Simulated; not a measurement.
# Sn2H8, r2SCANh: a self-consistent calculation at fixed positions

Program: an electronic-structure code (development build), plane waves with its own PAW datasets. The cell is strained, with displaced atoms. It was generated, and needn't be a real material.

## Input

Lengths are in Å, energies in eV and positions fractional. Keys for the starting density, mixing and convergence are left out.

```yaml
crystal:
  lattice:
    - [-0.028482, 4.639501, -0.150533]
    - [4.368984, -2.347542, -0.064461]
    - [0.075926, 2.573537, -7.452344]
  atoms:
    - { symbol: Sn, position: [0.920345, 0.715265, 0.75636] }
    - { symbol: Sn, position: [0.119321, 0.283666, 0.234318] }
    - { symbol: H, position: [0.956508, 0.429412, 0.821897] }
    - { symbol: H, position: [0.35435, 0.046338, 0.670727] }
    - { symbol: H, position: [0.983698, 0.552246, 0.19705] }
    - { symbol: H, position: [0.69514, 0.899307, 0.317568] }
    - { symbol: H, position: [0.774706, 0.663997, 0.569581] }
    - { symbol: H, position: [0.610987, 0.826127, 0.955852] }
    - { symbol: H, position: [0.249309, 0.341933, 0.416662] }
    - { symbol: H, position: [0.33019, 0.152855, 0.044676] }
kpoints:
  mp_grid: { grid: [3, 3, 1], shift: [0, 0, 0] }
magnetization:
  spin_polarized: false
scf:
  occupations: { method: cold, width: 0.0335 }
hamiltonian:
  pseudopotentials: { kind: paw }
  xc: r2scanh
basis:
  ecutwfc: 500
```

## Result

The hybrid ran on the mesh above. Its free energy and density were then corrected to a 5×4×3 mesh, by adding the change that an r2SCAN run showed between the two meshes.

- Free energy: -12201.2182 eV per cell, -1220.1218 eV per atom (its zero depends on the PAW datasets)
- Valence electrons: 36
- k-points at the start of the run: 5
- Spin: not polarised

Electrons near each atom are the smooth valence density's integral over a sphere (radii in Å: Sn 1.40, H 0.66). The spheres may overlap, only waves up to 11 Å⁻¹ are summed, and the values aren't ionic charges.

| Atom | Electrons |
|---|---|
| Sn 1 | 12.39 |
| Sn 2 | 12.42 |
| H 3 | 0.67 |
| H 4 | 0.61 |
| H 5 | 0.61 |
| H 6 | 0.60 |
| H 7 | 0.63 |
| H 8 | 0.58 |
| H 9 | 0.66 |
| H 10 | 0.66 |

Long-wave Fourier components of the smooth valence density, as the integral over the cell of the density times exp(-iG·r), in electrons:

| h k l | d, Å | Re | Im |
|---|---|---|---|
| 0 0 1 | 7.358 | 1.71 | -0.12 |
| 0 1 0 | 4.352 | -4.41 | 0.25 |
| 1 -1 1 | 4.002 | 18.5 | -2.29 |
| 1 0 1 | 4.001 | -10.5 | 0.62 |
| 1 -1 0 | 3.922 | 8.03 | -1.16 |
| 1 0 0 | 3.840 | 15.6 | -1.68 |
| 0 1 1 | 3.822 | -18.7 | -0.65 |
| 0 0 2 | 3.679 | -18.6 | -0.92 |
| 0 1 -1 | 3.675 | 18.3 | -0.76 |
| 1 0 2 | 3.260 | -17.2 | 0.73 |
| 1 -1 2 | 3.213 | -5.38 | 0.53 |
| 1 -1 -1 | 3.094 | -16.5 | 2.98 |
| 1 0 -1 | 3.014 | 10.1 | -1.42 |
| 0 1 2 | 2.874 | 1.72 | -0.30 |

This state isn't known to be the ground state.
